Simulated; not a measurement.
# Mg2O2TeGd2, a composed functional +U: a self-consistent calculation at fixed positions

Program: an electronic-structure code (development build), plane waves with its own PAW datasets. The cell is a stack of two films. It was generated, and needn't be a real material.

## Input

Lengths are in Å, energies in eV and positions fractional. Keys for the starting density, mixing and convergence are left out.

```yaml
crystal:
  lattice:
    - [3.492492, -0.022122, -0.031089]
    - [0.801697, -3.349682, -0.051679]
    - [-0.105257, 0.161083, 12.244335]
  atoms:
    - { symbol: Mg, position: [0.440272, 0.48576, 0.237826] }
    - { symbol: Mg, position: [0.835696, 0.80668, 0.078678] }
    - { symbol: O, position: [0.210488, 0.234398, 0.556063] }
    - { symbol: O, position: [0.695536, 0.733418, 0.557485] }
    - { symbol: Te, position: [0.748226, 0.224927, 0.890471] }
    - { symbol: Gd, position: [0.6923, 0.233086, 0.432653], spin: 7.0 }
    - { symbol: Gd, position: [0.196161, 0.699915, 0.66847], spin: 7.0 }
kpoints:
  mp_grid: { grid: [5, 5, 2], shift: [0.5, 0.0, 0.5] }
magnetization:
  spin_polarized: true
scf:
  occupations: { method: fermi_dirac }
hamiltonian:
  pseudopotentials: { kind: paw }
  xc: { exchange: r2scan, correlation: pbe }
  hubbard:
    projectors: all-electron-ortho-atomic
    sites: [{ species: Gd, l: f, u: 7.77, j: 0.59 }]
basis:
  ecutwfc: 500
```

## Result

- Free energy: -30676.7165 eV per cell, -4382.3881 eV per atom (its zero depends on the PAW datasets)
- Energy extrapolated to zero smearing: -30676.6692 eV per cell
- Valence electrons: 84
- k-points at the start of the run: 25
- Spin: collinear
- Total spin moment of the cell: about 14.3 μB

Electrons near each atom are the smooth valence density's integral over a sphere (radii in Å: Mg 1.40, O 0.95, Te 1.40, Gd 1.40). The spheres may overlap, only waves up to 11 Å⁻¹ are summed, and the values aren't ionic charges. The spin moments are the program's own, from other spheres that don't overlap.

| Atom | Electrons | Spin moment, μB |
|---|---|---|
| Mg 1 | 8.97 | 0.03 |
| Mg 2 | 8.86 | 0.02 |
| O 3 | 5.83 | -0.19 |
| O 4 | 5.82 | -0.19 |
| Te 5 | 14.13 | -0.02 |
| Gd 6 | 15.84 | 6.95 |
| Gd 7 | 15.98 | 6.81 |

Long-wave Fourier components of the smooth valence density, as its integral over the cell times exp(-iG·r), in electrons:

| h k l | d, Å | Re | Im |
|---|---|---|---|
| 0 0 1 | 12.240 | -14.1 | 7.55 |
| 0 0 2 | 6.120 | 9.51 | -4.22 |
| 0 0 3 | 4.080 | -2.78 | 6.83 |
| 1 0 0 | 3.391 | -3.93 | 13.7 |
| 0 1 0 | 3.344 | -5.54 | -4.29 |
| 1 0 -1 | 3.277 | -2.47 | -0.70 |
| 1 0 1 | 3.259 | 12.1 | 18.5 |
| 0 1 -1 | 3.247 | 8.35 | -0.47 |
| 0 1 1 | 3.204 | -1.19 | 6.73 |
| 0 0 4 | 3.060 | -9.86 | 9.74 |
| 1 0 -2 | 2.980 | 23.9 | 26.5 |
| 0 1 -2 | 2.967 | -19.6 | -13.6 |
| 1 0 2 | 2.953 | -16.0 | 11.5 |
| 0 1 2 | 2.902 | 40.7 | -5.39 |

This state isn't known to be the ground state.
